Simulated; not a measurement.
# Li2Er2Si4, PBE: a self-consistent calculation at fixed positions

Program: an electronic-structure code (development build), plane waves with its own PAW datasets. The cell is a known structure type with other elements put in, at an estimated volume. It was generated, and needn't be a real material.

## Input

Lengths are in Å, energies in eV and positions fractional. Keys for the starting density, mixing and convergence are left out.

```yaml
crystal:
  lattice:
    - [0.0, 4.83623824, 0.0]
    - [4.83623824, 0.0, 0.0]
    - [2.41811912, 2.41811912, -5.58027504]
  atoms:
    - { symbol: Li, position: [0.5, 0.5, 0.0] }
    - { symbol: Li, position: [0.25, 0.75, 0.5] }
    - { symbol: Er, position: [0.0, 0.0, 0.0] }
    - { symbol: Er, position: [0.75, 0.25, 0.5] }
    - { symbol: Si, position: [0.2234, 0.2234, 0.5532] }
    - { symbol: Si, position: [0.9734, 0.4734, 0.0532] }
    - { symbol: Si, position: [0.5266, 0.0266, 0.9468] }
    - { symbol: Si, position: [0.7766, 0.7766, 0.4468] }
kpoints:
  mp_grid: { grid: [4, 4, 3], shift: [0.0, 0.0, 0.5] }
magnetization:
  spin_polarized: true
scf:
  occupations: { method: fermi_dirac }
hamiltonian:
  pseudopotentials: { kind: paw }
  xc: pbe
basis:
  ecutwfc: 420
```

## Result

- Free energy: -27121.6681 eV per cell, -3390.2085 eV per atom (its zero depends on the PAW datasets)
- Energy extrapolated to zero smearing: -27121.5409 eV per cell
- Valence electrons: 66
- k-points at the start of the run: 26 (the crystal's symmetry wasn't imposed)
- Spin: collinear
- Total spin moment of the cell: about 4.8 μB

Electrons near each atom are the smooth valence density's integral over a sphere (radii in Å: Li 1.40, Er 1.40, Si 1.40). The spheres may overlap, only waves up to 11 Å⁻¹ are summed, and the values aren't ionic charges. The spin moments are the program's own, from other spheres that don't overlap.

| Atom | Electrons | Spin moment, μB |
|---|---|---|
| Li 1 | 3.07 | -0.02 |
| Li 2 | 3.07 | -0.02 |
| Er 3 | 20.80 | 2.58 |
| Er 4 | 20.80 | 2.58 |
| Si 5 | 3.55 | -0.04 |
| Si 6 | 3.55 | -0.04 |
| Si 7 | 3.55 | -0.05 |
| Si 8 | 3.55 | -0.05 |

Long-wave Fourier components of the smooth valence density, as its integral over the cell times exp(-iG·r), in electrons:

| h k l | d, Å | Re | Im |
|---|---|---|---|
| 0 1 0 | 4.438 | 16.3 | -16.3 |
| 0 1 1 | 4.438 | 16.3 | 16.3 |
| 1 0 0 | 4.438 | 16.3 | 16.3 |
| 1 0 1 | 4.438 | 16.3 | -16.3 |
| 0 1 2 | 2.949 | 11.4 | -11.4 |
| 0 1 -1 | 2.949 | 11.4 | 11.4 |
| 1 0 2 | 2.949 | 11.4 | 11.4 |
| 1 0 -1 | 2.949 | 11.4 | -11.4 |
| 1 1 0 | 2.916 | 28.4 | 0.01 |
| 1 1 2 | 2.916 | 28.4 | -0.01 |
| 1 -1 1 | 2.916 | 28.4 | -0.01 |
| 1 -1 -1 | 2.916 | 28.4 | 0.01 |
| 0 0 2 | 2.790 | 33.6 | 0.00 |
| 0 2 1 | 2.418 | 29.4 | 0.00 |

This state isn't known to be the ground state. An open f shell has many self-consistent states, and a run often ends in a higher one.
